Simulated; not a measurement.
# YORuGe2, PBE: a self-consistent calculation at fixed positions

Program: an electronic-structure code (development build), plane waves with its own PAW datasets. The cell is a crystal's, with a point defect. It was generated, and needn't be a real material.

## Input

Lengths are in Å, energies in eV and positions fractional. Keys for the starting density, mixing and convergence are left out.

```yaml
crystal:
  lattice:
    - [0.001827, 4.06169, -0.001514]
    - [4.054698, 0.001827, 0.000754]
    - [2.027385, 2.033521, -4.72762]
  atoms:
    - { symbol: "Y", position: [0.999612, 0.998841, 0.991341] }
    - { symbol: O, position: [0.754165, 0.262769, 0.492416] }
    - { symbol: Ru, position: [0.233516, 0.750735, 0.497953] }
    - { symbol: Ge, position: [0.355387, 0.364146, 0.269776] }
    - { symbol: Ge, position: [0.61812, 0.643911, 0.735798] }
kpoints:
  mp_grid: { grid: [5, 5, 4], shift: [0.5, 0.5, 0.0] }
magnetization:
  spin_polarized: false
scf:
  occupations: { method: fermi_dirac }
  lower_state_search: "off"
hamiltonian:
  pseudopotentials: { kind: paw }
  xc: pbe
basis:
  ecutwfc: 420
```

## Result

- Free energy: -18883.1167 eV per cell, -3776.6233 eV per atom (its zero depends on the PAW datasets)
- Energy extrapolated to zero smearing: -18883.0546 eV per cell
- Valence electrons: 61
- k-points at the start of the run: 51
- Spin: not polarised

Electrons near each atom are the smooth valence density's integral over a sphere (radii in Å: Y 1.40, O 0.95, Ru 1.40, Ge 1.40). The spheres may overlap, only waves up to 11 Å⁻¹ are summed, and the values aren't ionic charges.

| Atom | Electrons |
|---|---|
| Y 1 | 8.91 |
| O 2 | 5.47 |
| Ru 3 | 15.67 |
| Ge 4 | 13.42 |
| Ge 5 | 13.37 |

Long-wave Fourier components of the smooth valence density, as its integral over the cell times exp(-iG·r), in electrons:

| h k l | d, Å | Re | Im |
|---|---|---|---|
| 0 0 1 | 4.727 | -13.1 | 0.06 |
| 1 0 1 | 3.733 | -8.90 | 6.02 |
| 1 0 0 | 3.731 | -6.77 | -7.82 |
| 0 1 0 | 3.727 | -7.58 | 7.08 |
| 0 1 1 | 3.726 | -8.31 | -5.60 |
| 1 1 1 | 2.871 | 10.1 | 0.28 |
| 1 -1 0 | 2.868 | 10.0 | 0.76 |
| 1 0 2 | 2.491 | 18.8 | -2.79 |
| 1 0 -1 | 2.489 | 16.8 | 5.13 |
| 0 1 -1 | 2.489 | 18.8 | -4.30 |
| 0 1 2 | 2.488 | 17.4 | 3.64 |
| 1 1 2 | 2.454 | 14.2 | 1.37 |
| 1 1 0 | 2.454 | 13.3 | 0.28 |
| 1 -1 1 | 2.453 | 12.8 | 1.29 |

This state isn't known to be the ground state.
